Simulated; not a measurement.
# La3Tl2, revPBE: a self-consistent calculation at fixed positions

Program: an electronic-structure code (development build), plane waves with its own PAW datasets. The cell is a known structure type with other elements put in, at an estimated volume. It was generated, and needn't be a real material.

## Input

Lengths are in Å, energies in eV and positions fractional. Keys for the starting density, mixing and convergence are left out.

```yaml
crystal:
  lattice:
    - [5.824867, 0.0, 0.0]
    - [-2.912434, 5.044485, 0.0]
    - [-2.912434, 1.681495, 6.027695]
  atoms:
    - { symbol: La, position: [0.0, 0.0, 0.0] }
    - { symbol: La, position: [0.399, 0.601, 0.197] }
    - { symbol: La, position: [0.601, 0.399, 0.803] }
    - { symbol: Tl, position: [0.7946, 0.2054, 0.3838] }
    - { symbol: Tl, position: [0.2054, 0.7946, 0.6162] }
kpoints:
  mp_grid: { grid: [4, 4, 3], shift: [0.5, 0.5, 0.0] }
magnetization:
  spin_polarized: false
scf:
  occupations: { method: fermi_dirac }
  lower_state_search: "off"
hamiltonian:
  pseudopotentials: { kind: paw }
  xc: revpbe
basis:
  ecutwfc: 420
```

## Result

- Free energy: -41680.8738 eV per cell, -8336.1748 eV per atom (its zero depends on the PAW datasets)
- Energy extrapolated to zero smearing: -41680.7279 eV per cell
- Valence electrons: 59
- k-points at the start of the run: 16
- Spin: not polarised

Electrons near each atom are the smooth valence density's integral over a sphere (radii in Å: La 1.40, Tl 1.40). The spheres may overlap, only waves up to 11 Å⁻¹ are summed, and the values aren't ionic charges.

| Atom | Electrons |
|---|---|
| La 1 | 8.26 |
| La 2 | 8.23 |
| La 3 | 8.23 |
| Tl 4 | 11.26 |
| Tl 5 | 11.26 |

Long-wave Fourier components of the smooth valence density, as its integral over the cell times exp(-iG·r), in electrons:

| h k l | d, Å | Re | Im |
|---|---|---|---|
| 0 0 1 | 6.028 | -2.57 | 0.00 |
| 1 0 0 | 4.859 | 1.23 | 0.00 |
| 1 -1 -1 | 4.859 | 1.23 | 0.00 |
| 0 1 0 | 4.859 | 1.23 | 0.00 |
| 1 0 -1 | 4.405 | -5.80 | 0.00 |
| 1 -1 0 | 4.405 | -5.81 | 0.00 |
| 0 1 1 | 4.405 | -5.80 | 0.00 |
| 1 -1 -2 | 3.367 | 3.65 | 0.00 |
| 1 0 1 | 3.367 | 3.64 | 0.00 |
| 0 1 -1 | 3.367 | 3.64 | 0.00 |
| 0 0 2 | 3.014 | -0.63 | 0.00 |
| 0 1 2 | 2.939 | 24.7 | 0.00 |
| 1 0 -2 | 2.939 | 24.7 | 0.00 |
| 1 -1 1 | 2.939 | 24.7 | 0.00 |

This state isn't known to be the ground state.
